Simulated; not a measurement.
# Cu2P4Ho2, PBE: a self-consistent calculation at fixed positions

Program: an electronic-structure code (development build), plane waves with its own PAW datasets. The cell is strained, with displaced atoms. It was generated, and needn't be a real material.

## Input

Lengths are in Å, energies in eV and positions fractional. Keys for the starting density, mixing and convergence are left out.

```yaml
crystal:
  lattice:
    - [2.624972, 2.647896, 0.022632]
    - [2.627692, -2.6506, 0.012679]
    - [-0.064589, -0.018095, -9.601713]
  atoms:
    - { symbol: Cu, position: [0.242246, 0.258868, 0.493494] }
    - { symbol: Cu, position: [0.760022, 0.751874, 0.499288] }
    - { symbol: P, position: [0.245668, 0.256724, 0.991345] }
    - { symbol: P, position: [0.755237, 0.742399, 0.00388] }
    - { symbol: Ho, position: [0.252547, 0.75205, 0.761248] }
    - { symbol: Ho, position: [0.751318, 0.241694, 0.230241] }
    - { symbol: P, position: [0.251584, 0.742755, 0.332922] }
    - { symbol: P, position: [0.763665, 0.265645, 0.659916] }
kpoints:
  mp_grid: { grid: [5, 5, 2], shift: [0.0, 0.0, 0.0] }
magnetization:
  spin_polarized: false
scf:
  occupations: { method: fermi_dirac }
  lower_state_search: "off"
hamiltonian:
  pseudopotentials: { kind: paw }
  xc: pbe
basis:
  ecutwfc: 420
```

## Result

- Free energy: -38913.4070 eV per cell, -4864.1759 eV per atom (its zero depends on the PAW datasets)
- Energy extrapolated to zero smearing: -38912.7844 eV per cell
- Valence electrons: 100
- k-points at the start of the run: 26
- Spin: not polarised

Electrons near each atom are the smooth valence density's integral over a sphere (radii in Å: Cu 1.40, P 1.39, Ho 1.40). The spheres may overlap, only waves up to 11 Å⁻¹ are summed, and the values aren't ionic charges.

| Atom | Electrons |
|---|---|
| Cu 1 | 18.88 |
| Cu 2 | 18.87 |
| P 3 | 4.45 |
| P 4 | 4.45 |
| Ho 5 | 19.11 |
| Ho 6 | 19.11 |
| P 7 | 4.72 |
| P 8 | 4.73 |

Long-wave Fourier components of the smooth valence density, as its integral over the cell times exp(-iG·r), in electrons:

| h k l | d, Å | Re | Im |
|---|---|---|---|
| 0 0 1 | 9.601 | -28.6 | -0.70 |
| 0 0 2 | 4.801 | 3.48 | -0.22 |
| 0 1 0 | 3.732 | -0.31 | 0.05 |
| 1 0 0 | 3.728 | 2.02 | -0.02 |
| 1 0 -1 | 3.490 | -26.9 | 0.91 |
| 0 1 -1 | 3.487 | 26.7 | -0.08 |
| 0 1 1 | 3.470 | -25.1 | -1.40 |
| 1 0 1 | 3.461 | 23.4 | 0.51 |
| 0 0 3 | 3.200 | -30.0 | -2.24 |
| 1 0 -2 | 2.962 | -7.84 | 0.61 |
| 0 1 -2 | 2.956 | 5.39 | -0.23 |
| 0 1 2 | 2.937 | -8.35 | -0.48 |
| 1 0 2 | 2.927 | 11.2 | 0.32 |
| 1 -1 0 | 2.649 | 2.60 | 1.56 |

This state isn't known to be the ground state.
